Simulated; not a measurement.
# Cu2S8K4Nb2, a composed functional: a self-consistent calculation at fixed positions

Program: an electronic-structure code (development build), plane waves with its own PAW datasets. The cell is a slab in vacuum. It was generated, and needn't be a real material.

## Input

Lengths are in Å, energies in eV and positions fractional. Keys for the starting density, mixing and convergence are left out.

```yaml
crystal:
  lattice:
    - [7.125222, 0.0, 0.0]
    - [2.091992, 4.989636, 0.0]
    - [0.0, 0.0, 20.267556]
  atoms:
    - { symbol: Cu, position: [0.272017, 0.245804, 0.136856] }
    - { symbol: Cu, position: [0.796318, 0.249975, 0.421582] }
    - { symbol: S, position: [0.076927, 0.077817, 0.199745] }
    - { symbol: S, position: [0.461686, 0.417198, 0.203765] }
    - { symbol: S, position: [0.47344, 0.879614, 0.077886] }
    - { symbol: S, position: [0.054769, 0.602944, 0.076293] }
    - { symbol: S, position: [0.985853, 0.409545, 0.3564] }
    - { symbol: S, position: [0.58477, 0.098195, 0.359839] }
    - { symbol: S, position: [0.592819, 0.604963, 0.481958] }
    - { symbol: S, position: [0.998763, 0.890019, 0.485103] }
    - { symbol: K, position: [0.278428, 0.740947, 0.338909] }
    - { symbol: K, position: [0.305501, 0.252357, 0.502511] }
    - { symbol: K, position: [0.777473, 0.7434, 0.219464] }
    - { symbol: K, position: [0.746277, 0.25854, 0.058847] }
    - { symbol: Nb, position: [0.252454, 0.756661, 0.143111] }
    - { symbol: Nb, position: [0.804063, 0.740612, 0.422028] }
kpoints:
  mp_grid: { grid: [3, 4, 1], shift: [0.5, 0.0, 0.0] }
magnetization:
  spin_polarized: false
scf:
  occupations: { method: fermi_dirac, width: 0.0292 }
  lower_state_search: "off"
hamiltonian:
  pseudopotentials: { kind: paw }
  xc:
    exchange: { pbe: { weight: 1.0, kappa: 0.954, mu: 0.1918 } }
    correlation: pbesol
basis:
  ecutwfc: 420
```

## Result

- Free energy: -35684.6948 eV per cell, -2230.2934 eV per atom (its zero depends on the PAW datasets)
- Energy extrapolated to zero smearing: -35684.6948 eV per cell
- Valence electrons: 148
- k-points at the start of the run: 7
- Spin: not polarised

Electrons near each atom are the smooth valence density's integral over a sphere (radii in Å: Cu 1.40, S 1.32, K 1.40, Nb 1.40). The spheres may overlap, only waves up to 11 Å⁻¹ are summed, and the values aren't ionic charges.

| Atom | Electrons |
|---|---|
| Cu 1 | 18.90 |
| Cu 2 | 18.94 |
| S 3 | 5.71 |
| S 4 | 5.47 |
| S 5 | 5.40 |
| S 6 | 5.39 |
| S 7 | 5.52 |
| S 8 | 5.39 |
| S 9 | 5.46 |
| S 10 | 5.45 |
| K 11 | 7.82 |
| K 12 | 7.80 |
| K 13 | 7.82 |
| K 14 | 7.81 |
| Nb 15 | 12.02 |
| Nb 16 | 11.85 |

Long-wave Fourier components of the smooth valence density, as its integral over the cell times exp(-iG·r), in electrons:

| h k l | d, Å | Re | Im |
|---|---|---|---|
| 0 0 1 | 20.268 | -16.4 | -85.7 |
| 0 0 2 | 10.134 | 20.4 | -8.51 |
| 0 0 3 | 6.756 | -36.4 | -56.0 |
| 1 0 0 | 6.571 | 4.17 | -1.01 |
| 1 0 1 | 6.251 | -14.5 | -33.2 |
| 1 0 -1 | 6.251 | -0.34 | -28.9 |
| 1 0 2 | 5.513 | -39.7 | 26.9 |
| 1 0 -2 | 5.513 | 45.4 | 9.01 |
| 0 0 4 | 5.067 | -27.5 | 26.2 |
| 1 1 0 | 5.016 | 0.31 | 1.09 |
| 0 1 0 | 4.990 | -1.36 | -11.9 |
| 1 1 1 | 4.869 | -7.15 | 1.95 |
| 1 1 -1 | 4.869 | -7.90 | 0.30 |
| 0 1 1 | 4.845 | -2.36 | 1.60 |

This state isn't known to be the ground state.
